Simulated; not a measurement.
# InNHo3, a composed functional: a self-consistent calculation at fixed positions

Program: an electronic-structure code (development build), plane waves with its own PAW datasets. The cell matches entry 1533899 of the Crystallography Open Database, at 1.047 times its volume per atom.

## Input

Lengths are in Å, energies in eV and positions fractional. Keys for the starting density, mixing and convergence are left out.

```yaml
crystal:
  lattice:
    - [4.834094, 0.0, 0.0]
    - [0.0, 4.834094, 0.0]
    - [0.0, 0.0, 4.834094]
  atoms:
    - { symbol: In, position: [0.0, 0.0, 0.0] }
    - { symbol: "N", position: [0.5, 0.5, 0.5] }
    - { symbol: Ho, position: [0.5, 0.5, 0.0] }
    - { symbol: Ho, position: [0.0, 0.5, 0.5] }
    - { symbol: Ho, position: [0.5, 0.0, 0.5] }
kpoints:
  mp_grid: { grid: [4, 4, 4], shift: [0.5, 0.5, 0.5] }
magnetization:
  spin_polarized: false
scf:
  occupations: { method: fermi_dirac }
  lower_state_search: "off"
hamiltonian:
  pseudopotentials: { kind: paw }
  xc: { exchange: { b88: 0.6, slater: 0.4 }, correlation: pbe }
basis:
  ecutwfc: 420
```

## Result

- Free energy: -39565.0702 eV per cell, -7913.0140 eV per atom (its zero depends on the PAW datasets)
- Energy extrapolated to zero smearing: -39564.0747 eV per cell
- Valence electrons: 81
- k-points at the start of the run: 4
- Spin: not polarised

Electrons near each atom are the smooth valence density's integral over a sphere (radii in Å: In 1.40, N 1.02, Ho 1.40). The spheres may overlap, only waves up to 11 Å⁻¹ are summed, and the values aren't ionic charges.

| Atom | Electrons |
|---|---|
| In 1 | 11.51 |
| N 2 | 4.79 |
| Ho 3 | 18.99 |
| Ho 4 | 18.99 |
| Ho 5 | 18.99 |

Long-wave Fourier components of the smooth valence density, as its integral over the cell times exp(-iG·r), in electrons:

| h k l | d, Å | Re | Im |
|---|---|---|---|
| 0 0 1 | 4.834 | -11.3 | 0.00 |
| 0 1 0 | 4.834 | -11.3 | 0.00 |
| 1 0 0 | 4.834 | -11.3 | 0.00 |
| 0 1 1 | 3.418 | -2.45 | 0.00 |
| 0 1 -1 | 3.418 | -2.45 | 0.00 |
| 1 0 1 | 3.418 | -2.45 | 0.00 |
| 1 0 -1 | 3.418 | -2.45 | 0.00 |
| 1 1 0 | 3.418 | -2.45 | 0.00 |
| 1 -1 0 | 3.418 | -2.45 | 0.00 |
| 1 1 1 | 2.791 | 42.4 | 0.00 |
| 1 1 -1 | 2.791 | 42.4 | 0.00 |
| 1 -1 1 | 2.791 | 42.4 | 0.00 |
| 1 -1 -1 | 2.791 | 42.4 | 0.00 |
| 0 0 2 | 2.417 | 43.2 | 0.00 |

This state isn't known to be the ground state.
